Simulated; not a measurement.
# Cu4OsGe2Se7, a composed functional: a self-consistent calculation at fixed positions

Program: an electronic-structure code (development build), plane waves with its own PAW datasets. The cell is a known structure type with other elements put in, at an estimated volume. It was generated, and needn't be a real material.

## Input

Lengths are in Å, energies in eV and positions fractional. Keys for the starting density, mixing and convergence are left out.

```yaml
crystal:
  lattice:
    - [0.0, 5.619232, 0.0]
    - [6.170771, -2.809616, 0.0]
    - [1.321286, 0.0, -8.667039]
  atoms:
    - { symbol: Cu, position: [0.84813, 0.28606, 0.06588] }
    - { symbol: Cu, position: [0.56207, 0.71394, 0.93412] }
    - { symbol: Cu, position: [0.42234, 0.42308, 0.35857] }
    - { symbol: Cu, position: [0.99926, 0.57692, 0.64143] }
    - { symbol: Os, position: [0.7206, 0.0, 0.5] }
    - { symbol: Ge, position: [0.15463, 0.85406, 0.21791] }
    - { symbol: Ge, position: [0.30057, 0.14594, 0.78209] }
    - { symbol: Se, position: [0.9762, 0.0, 0.0] }
    - { symbol: Se, position: [0.52938, 0.13796, 0.2833] }
    - { symbol: Se, position: [0.39142, 0.86204, 0.7167] }
    - { symbol: Se, position: [0.23755, 0.5685, 0.148] }
    - { symbol: Se, position: [0.66905, 0.4315, 0.852] }
    - { symbol: Se, position: [0.82562, 0.71484, 0.4197] }
    - { symbol: Se, position: [0.11078, 0.28516, 0.5803] }
kpoints:
  mp_grid: { grid: [4, 3, 2], shift: [0.5, 0.5, 0.0] }
magnetization:
  spin_polarized: false
scf:
  occupations: { method: fermi_dirac }
  lower_state_search: "off"
hamiltonian:
  pseudopotentials: { kind: paw }
  xc: { exchange: pbe, correlation: lyp }
basis:
  ecutwfc: 420
```

## Result

- Free energy: -84746.3751 eV per cell, -6053.3125 eV per atom (its zero depends on the PAW datasets)
- Energy extrapolated to zero smearing: -84746.2409 eV per cell
- Valence electrons: 232
- k-points at the start of the run: 12
- Spin: not polarised

Electrons near each atom are the smooth valence density's integral over a sphere (radii in Å: Cu 1.40, Os 1.40, Ge 1.40, Se 1.40). The spheres may overlap, only waves up to 11 Å⁻¹ are summed, and the values aren't ionic charges.

| Atom | Electrons |
|---|---|
| Cu 1 | 18.56 |
| Cu 2 | 18.56 |
| Cu 3 | 18.57 |
| Cu 4 | 18.57 |
| Os 5 | 14.80 |
| Ge 6 | 13.18 |
| Ge 7 | 13.18 |
| Se 8 | 15.13 |
| Se 9 | 15.22 |
| Se 10 | 15.22 |
| Se 11 | 15.18 |
| Se 12 | 15.18 |
| Se 13 | 15.23 |
| Se 14 | 15.23 |

Long-wave Fourier components of the smooth valence density, as its integral over the cell times exp(-iG·r), in electrons:

| h k l | d, Å | Re | Im |
|---|---|---|---|
| 0 0 1 | 8.667 | 1.35 | 0.00 |
| 0 1 0 | 6.100 | -9.77 | 0.00 |
| 0 1 1 | 5.385 | -3.29 | 0.00 |
| 1 0 0 | 5.104 | -2.71 | 1.75 |
| 1 -1 0 | 5.104 | -2.71 | 1.75 |
| 0 1 -1 | 4.668 | 8.16 | 0.00 |
| 1 0 1 | 4.524 | -4.61 | 9.51 |
| 1 -1 -1 | 4.524 | -4.61 | 9.51 |
| 0 0 2 | 4.333 | 2.44 | 0.00 |
| 1 0 -1 | 4.282 | -1.83 | 3.40 |
| 1 -1 1 | 4.282 | -1.83 | 3.40 |
| 0 1 2 | 3.815 | -3.20 | 0.00 |
| 1 -1 -2 | 3.411 | 3.69 | -10.2 |
| 1 0 2 | 3.411 | 3.70 | -10.2 |

This state isn't known to be the ground state.
